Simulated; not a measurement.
# Tb2Te2, PBE: a self-consistent calculation at fixed positions

Program: an electronic-structure code (development build), plane waves with its own PAW datasets. The cell matches entry 1527629 of the Crystallography Open Database, at 0.962 times its volume per atom.

## Input

Lengths are in Å, energies in eV and positions fractional. Keys for the starting density, mixing and convergence are left out.

```yaml
crystal:
  lattice:
    - [0.0, 3.02855511, 3.02855511]
    - [6.05711022, 0.0, 6.05711022]
    - [3.02855511, 3.02855511, 0.0]
  atoms:
    - { symbol: Tb, position: [0.0, 0.0, 0.0], spin: 6.0 }
    - { symbol: Tb, position: [0.0, 0.5, 0.0], spin: -6.0 }
    - { symbol: Te, position: [0.5, 0.25, 0.5] }
    - { symbol: Te, position: [0.5, 0.75, 0.5] }
kpoints:
  mp_grid: { grid: [5, 3, 5], shift: [0.0, 0.0, 0.0] }
magnetization:
  spin_polarized: true
scf:
  occupations: { method: fermi_dirac }
hamiltonian:
  pseudopotentials: { kind: paw }
  xc: pbe
basis:
  ecutwfc: 420
```

## Result

- Free energy: -33853.1735 eV per cell, -8463.2934 eV per atom (its zero depends on the PAW datasets)
- Energy extrapolated to zero smearing: -33852.9697 eV per cell
- Valence electrons: 70
- k-points at the start of the run: 24
- Spin: collinear
- Total spin moment of the cell: about 0.0 μB

Electrons near each atom are the smooth valence density's integral over a sphere (radii in Å: Tb 1.40, Te 1.40). The spheres may overlap, only waves up to 11 Å⁻¹ are summed, and the values aren't ionic charges. The spin moments are the program's own, from other spheres that don't overlap.

| Atom | Electrons | Spin moment, μB |
|---|---|---|
| Tb 1 | 16.86 | 5.67 |
| Tb 2 | 16.86 | -5.67 |
| Te 3 | 14.35 | 0.00 |
| Te 4 | 14.35 | 0.00 |

Long-wave Fourier components of the smooth valence density, as its integral over the cell times exp(-iG·r), in electrons:

| h k l | d, Å | Re | Im |
|---|---|---|---|
| 0 2 0 | 3.497 | 4.44 | 0.00 |
| 1 0 0 | 3.497 | 4.43 | 0.00 |
| 0 0 1 | 3.497 | 4.43 | 0.00 |
| 1 2 1 | 3.497 | 4.43 | 0.00 |
| 0 2 1 | 3.029 | 42.3 | 0.00 |
| 1 0 1 | 3.029 | 42.3 | 0.00 |
| 1 2 0 | 3.029 | 42.3 | 0.00 |
| 1 -2 0 | 2.142 | 29.8 | 0.00 |
| 0 2 -1 | 2.142 | 29.8 | 0.00 |
| 1 0 -1 | 2.142 | 29.8 | 0.00 |
| 1 4 1 | 2.142 | 29.8 | 0.00 |
| 2 2 1 | 2.142 | 29.8 | 0.00 |
| 1 2 2 | 2.142 | 29.8 | 0.00 |
| 0 2 2 | 1.826 | 3.09 | 0.00 |

This state isn't known to be the ground state. An open f shell has many self-consistent states, and a run often ends in a higher one.
